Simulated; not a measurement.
# O2Pa2Br6, PBE: a self-consistent calculation at fixed positions

Program: an electronic-structure code (development build), plane waves with its own PAW datasets. The cell matches entry 2106490 of the Crystallography Open Database, at 1.020 times its volume per atom.

## Input

Lengths are in Å, energies in eV and positions fractional. Keys for the starting density, mixing and convergence are left out.

```yaml
crystal:
  lattice:
    - [0.0, 3.896119, 0.0]
    - [8.510368, -1.94806, 0.0]
    - [3.771616, 0.0, -8.604233]
  atoms:
    - { symbol: O, position: [0.731, 0.462, 0.579] }
    - { symbol: O, position: [0.269, 0.538, 0.421] }
    - { symbol: Pa, position: [0.196, 0.392, 0.6849] }
    - { symbol: Pa, position: [0.804, 0.608, 0.3151] }
    - { symbol: Br, position: [0.33, 0.66, 0.7505] }
    - { symbol: Br, position: [0.67, 0.34, 0.2495] }
    - { symbol: Br, position: [0.6169, 0.2338, 0.9341] }
    - { symbol: Br, position: [0.3831, 0.7662, 0.0659] }
    - { symbol: Br, position: [0.0479, 0.0958, 0.6497] }
    - { symbol: Br, position: [0.9521, 0.9042, 0.3503] }
kpoints:
  mp_grid: { grid: [5, 3, 2], shift: [0.5, 0.0, 0.5] }
magnetization:
  spin_polarized: false
scf:
  occupations: { method: fermi_dirac }
  lower_state_search: "off"
hamiltonian:
  pseudopotentials: { kind: paw }
  xc: pbe
total_charge: -1
basis:
  ecutwfc: 420
```

## Result

- Free energy: -45138.9615 eV per cell, -4513.8962 eV per atom (its zero depends on the PAW datasets)
- Energy extrapolated to zero smearing: -45138.8178 eV per cell
- Valence electrons: 81
- k-points at the start of the run: 15
- Spin: not polarised

Electrons near each atom are the smooth valence density's integral over a sphere (radii in Å: O 0.95, Pa 1.40, Br 1.40). The spheres may overlap, only waves up to 11 Å⁻¹ are summed, and the values aren't ionic charges.

| Atom | Electrons |
|---|---|
| O 1 | 5.83 |
| O 2 | 5.83 |
| Pa 3 | 9.98 |
| Pa 4 | 9.98 |
| Br 5 | 6.20 |
| Br 6 | 6.20 |
| Br 7 | 6.15 |
| Br 8 | 6.15 |
| Br 9 | 6.16 |
| Br 10 | 6.16 |

Long-wave Fourier components of the smooth valence density, as its integral over the cell times exp(-iG·r), in electrons:

| h k l | d, Å | Re | Im |
|---|---|---|---|
| 0 0 1 | 8.604 | -15.0 | 0.00 |
| 0 1 0 | 7.794 | -23.2 | 0.00 |
| 0 1 1 | 7.455 | 25.3 | 0.00 |
| 0 1 -1 | 4.883 | -0.64 | 0.00 |
| 0 1 2 | 4.635 | -1.37 | 0.00 |
| 0 0 2 | 4.302 | -10.5 | 0.00 |
| 0 2 1 | 4.248 | -19.1 | 0.00 |
| 0 2 0 | 3.897 | 3.31 | 0.00 |
| 1 0 0 | 3.780 | 1.02 | 0.00 |
| 1 -1 0 | 3.780 | 1.02 | 0.00 |
| 0 2 2 | 3.727 | 7.38 | 0.00 |
| 1 0 1 | 3.592 | 2.41 | 0.00 |
| 1 -1 -1 | 3.592 | 2.41 | 0.00 |
| 1 0 -1 | 3.343 | -20.0 | 0.00 |

This state isn't known to be the ground state.
